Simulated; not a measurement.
# SmBi2O4Br, a composed functional: a self-consistent calculation at fixed positions

Program: an electronic-structure code (development build), plane waves with its own PAW datasets. The cell is a known structure type with other elements put in, then strained and with its atoms displaced. It was generated, and needn't be a real material.

## Input

Lengths are in Å, energies in eV and positions fractional. Keys for the starting density, mixing and convergence are left out.

```yaml
crystal:
  lattice:
    - [3.90928, -0.013922, -0.011444]
    - [-0.013922, 3.924726, -0.009501]
    - [-0.026321, -0.021851, 9.037416]
  atoms:
    - { symbol: Sm, position: [0.989448, 0.961168, 0.992072] }
    - { symbol: Bi, position: [0.541077, 0.544529, 0.747613] }
    - { symbol: Bi, position: [0.53907, 0.472479, 0.268638] }
    - { symbol: O, position: [0.503999, 0.075982, 0.845082] }
    - { symbol: O, position: [0.972372, 0.438394, 0.839647] }
    - { symbol: O, position: [0.537492, 0.963097, 0.191131] }
    - { symbol: O, position: [0.014854, 0.473332, 0.147811] }
    - { symbol: Br, position: [0.958161, 0.006179, 0.49559] }
kpoints:
  mp_grid: { grid: [5, 5, 2], shift: [0.0, 0.5, 0.0] }
magnetization:
  spin_polarized: false
scf:
  occupations: { method: cold, width: 0.0525 }
  lower_state_search: "off"
hamiltonian:
  pseudopotentials: { kind: paw }
  xc: { exchange: slater, correlation: pbe }
basis:
  ecutwfc: 420
```

## Result

- Free energy: -36795.3842 eV per cell, -4599.4230 eV per atom (its zero depends on the PAW datasets)
- Energy extrapolated to zero smearing: -36795.3753 eV per cell
- Valence electrons: 77
- k-points at the start of the run: 26
- Spin: not polarised

Electrons near each atom are the smooth valence density's integral over a sphere (radii in Å: Sm 1.40, Bi 1.40, O 0.95, Br 1.40). The spheres may overlap, only waves up to 11 Å⁻¹ are summed, and the values aren't ionic charges.

| Atom | Electrons |
|---|---|
| Sm 1 | 13.74 |
| Bi 2 | 13.12 |
| Bi 3 | 12.93 |
| O 4 | 5.67 |
| O 5 | 5.72 |
| O 6 | 5.67 |
| O 7 | 5.61 |
| Br 8 | 5.97 |

Long-wave Fourier components of the smooth valence density, as its integral over the cell times exp(-iG·r), in electrons:

| h k l | d, Å | Re | Im |
|---|---|---|---|
| 0 0 1 | 9.037 | 18.4 | 0.25 |
| 0 0 2 | 4.519 | -14.6 | 4.63 |
| 0 1 0 | 3.925 | -4.74 | -0.46 |
| 1 0 0 | 3.909 | -4.24 | 8.36 |
| 0 1 -1 | 3.606 | 6.59 | 0.68 |
| 1 0 -1 | 3.596 | 8.96 | -0.87 |
| 0 1 1 | 3.593 | 5.71 | 0.06 |
| 1 0 1 | 3.580 | 8.51 | 1.01 |
| 0 0 3 | 3.012 | -8.11 | 2.54 |
| 0 1 -2 | 2.970 | 20.6 | 1.34 |
| 1 0 -2 | 2.965 | 28.6 | -1.44 |
| 0 1 2 | 2.956 | 27.7 | 2.64 |
| 1 0 2 | 2.948 | 26.5 | -5.46 |
| 1 -1 0 | 2.780 | 8.06 | -1.34 |

This state isn't known to be the ground state.
